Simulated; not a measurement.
# InLiS2, a composed functional: a self-consistent calculation at fixed positions

Program: an electronic-structure code (development build), plane waves with its own PAW datasets. The cell is a known structure type with other elements put in, then strained and with its atoms displaced. It was generated, and needn't be a real material.

## Input

Lengths are in Å, energies in eV and positions fractional. Keys for the starting density, mixing and convergence are left out.

```yaml
crystal:
  lattice:
    - [1.866984, 3.276276, 0.015355]
    - [-1.830687, 3.25532, 0.023706]
    - [-0.026658, -2.137883, 6.584027]
  atoms:
    - { symbol: In, position: [0.005028, 0.98219, 0.994488] }
    - { symbol: Li, position: [0.512037, 0.469336, 0.485829] }
    - { symbol: S, position: [0.251823, 0.235626, 0.769248] }
    - { symbol: S, position: [0.678369, 0.750845, 0.224239] }
kpoints:
  mp_grid: { grid: [6, 6, 3], shift: [0.0, 0.0, 0.0] }
magnetization:
  spin_polarized: false
scf:
  occupations: { method: fermi_dirac }
  lower_state_search: "off"
hamiltonian:
  pseudopotentials: { kind: paw }
  xc: { exchange: b88, correlation: pbe }
basis:
  ecutwfc: 420
```

## Result

- Free energy: -7636.6764 eV per cell, -1909.1691 eV per atom (its zero depends on the PAW datasets)
- Energy extrapolated to zero smearing: -7636.6764 eV per cell
- Valence electrons: 28
- k-points at the start of the run: 56
- Spin: not polarised

Electrons near each atom are the smooth valence density's integral over a sphere (radii in Å: In 1.40, Li 1.40, S 1.32). The spheres may overlap, only waves up to 11 Å⁻¹ are summed, and the values aren't ionic charges.

| Atom | Electrons |
|---|---|
| In 1 | 11.45 |
| Li 2 | 2.43 |
| S 3 | 5.35 |
| S 4 | 5.38 |

Long-wave Fourier components of the smooth valence density, as the integral over the cell of the density times exp(-iG·r), in electrons:

| h k l | d, Å | Re | Im |
|---|---|---|---|
| 0 0 1 | 6.597 | 10.2 | 0.19 |
| 0 0 2 | 3.298 | 3.98 | 0.67 |
| 1 1 -1 | 3.216 | 6.34 | 0.39 |
| 1 0 0 | 3.192 | 4.71 | -0.38 |
| 0 1 0 | 3.166 | 6.28 | 0.53 |
| 1 1 0 | 3.112 | 4.14 | -0.63 |
| 1 0 -1 | 3.072 | 4.00 | -1.95 |
| 0 1 -1 | 3.038 | 4.04 | 0.66 |
| 1 1 -2 | 2.711 | 12.8 | 0.91 |
| 1 0 1 | 2.709 | 12.5 | 1.01 |
| 0 1 1 | 2.700 | 12.7 | 1.75 |
| 1 1 1 | 2.534 | 3.55 | 0.05 |
| 1 0 -2 | 2.502 | 4.49 | -0.25 |
| 0 1 -2 | 2.478 | 3.42 | 0.24 |

This state isn't known to be the ground state.
